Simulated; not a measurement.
# Sn2Ti2Co4, r2SCAN +U: a self-consistent calculation at fixed positions

Program: an electronic-structure code (development build), plane waves with its own PAW datasets. The cell is strained, with displaced atoms. It was generated, and needn't be a real material.

## Input

Lengths are in Å, energies in eV and positions fractional. Keys for the starting density, mixing and convergence are left out.

```yaml
crystal:
  lattice:
    - [-2.952324, 6.02397, 2.999648]
    - [2.952487, -0.037693, 3.075197]
    - [2.913494, 2.99192, 0.0013]
  atoms:
    - { symbol: Sn, position: [0.996375, 0.977526, 0.037525] }
    - { symbol: Sn, position: [0.492985, 0.444912, 0.007912] }
    - { symbol: Ti, position: [0.257057, 0.789978, 0.441751] }
    - { symbol: Ti, position: [0.716578, 0.232972, 0.45755] }
    - { symbol: Co, position: [0.151536, 0.386038, 0.201693] }
    - { symbol: Co, position: [0.633312, 0.869736, 0.244963] }
    - { symbol: Co, position: [0.376472, 0.156846, 0.710131] }
    - { symbol: Co, position: [0.896971, 0.574851, 0.713113] }
kpoints:
  mp_grid: { grid: [3, 5, 5], shift: [0.0, 0.0, 0.0] }
magnetization:
  spin_polarized: false
scf:
  occupations: { method: gaussian, width: 0.1391 }
  lower_state_search: "off"
hamiltonian:
  pseudopotentials: { kind: paw }
  xc: r2scan
  hubbard:
    projectors: all-electron-ortho-atomic
    sites:
      - { species: Co, l: d, u: 3.7, j: 0.97 }
      - { species: Ti, l: d, u: 3.11, j: 0.65 }
basis:
  ecutwfc: 500
```

## Result

- Free energy: -37599.0069 eV per cell, -4699.8759 eV per atom (its zero depends on the PAW datasets)
- Energy extrapolated to zero smearing: -37598.9734 eV per cell
- Valence electrons: 120
- k-points at the start of the run: 38
- Spin: not polarised

Electrons near each atom are the smooth valence density's integral over a sphere (radii in Å: Sn 1.40, Ti 1.40, Co 1.39). The spheres may overlap, only waves up to 11 Å⁻¹ are summed, and the values aren't ionic charges.

| Atom | Electrons |
|---|---|
| Sn 1 | 12.71 |
| Sn 2 | 12.82 |
| Ti 3 | 11.17 |
| Ti 4 | 11.12 |
| Co 5 | 17.10 |
| Co 6 | 17.19 |
| Co 7 | 17.26 |
| Co 8 | 17.06 |

Eigenvalues of the Hubbard occupation matrices (for one spin):

- Ti 3 3d: 0.16 0.16 0.35 0.37 0.40
- Ti 4 3d: 0.17 0.19 0.33 0.34 0.39
- Co 5 3d: 0.69 0.80 0.84 0.86 0.89
- Co 6 3d: 0.75 0.80 0.84 0.84 0.85
- Co 7 3d: 0.74 0.78 0.84 0.86 0.86
- Co 8 3d: 0.73 0.79 0.84 0.85 0.88

Long-wave Fourier components of the smooth valence density, as the integral over the cell of the density times exp(-iG·r), in electrons:

| h k l | d, Å | Re | Im |
|---|---|---|---|
| 1 0 0 | 6.898 | -2.77 | -3.20 |
| 0 1 0 | 3.696 | -2.25 | -6.41 |
| 1 0 1 | 3.621 | 3.78 | -1.21 |
| 0 1 1 | 3.554 | 2.91 | -9.21 |
| 1 -1 0 | 3.507 | 1.06 | -4.87 |
| 2 0 0 | 3.449 | 0.97 | -1.07 |
| 1 1 1 | 3.449 | 7.91 | -1.51 |
| 0 0 1 | 3.446 | 0.73 | -7.77 |
| 1 1 0 | 3.055 | -20.7 | 8.39 |
| 2 0 1 | 3.011 | -21.8 | 4.41 |
| 1 -1 -1 | 2.933 | -16.6 | 11.8 |
| 2 1 1 | 2.763 | 7.37 | 0.65 |
| 2 -1 0 | 2.758 | -5.60 | -4.89 |
| 1 0 -1 | 2.729 | 3.12 | -4.01 |

This state isn't known to be the ground state. Spin polarisation was switched off, and a magnetic state may lie much lower.
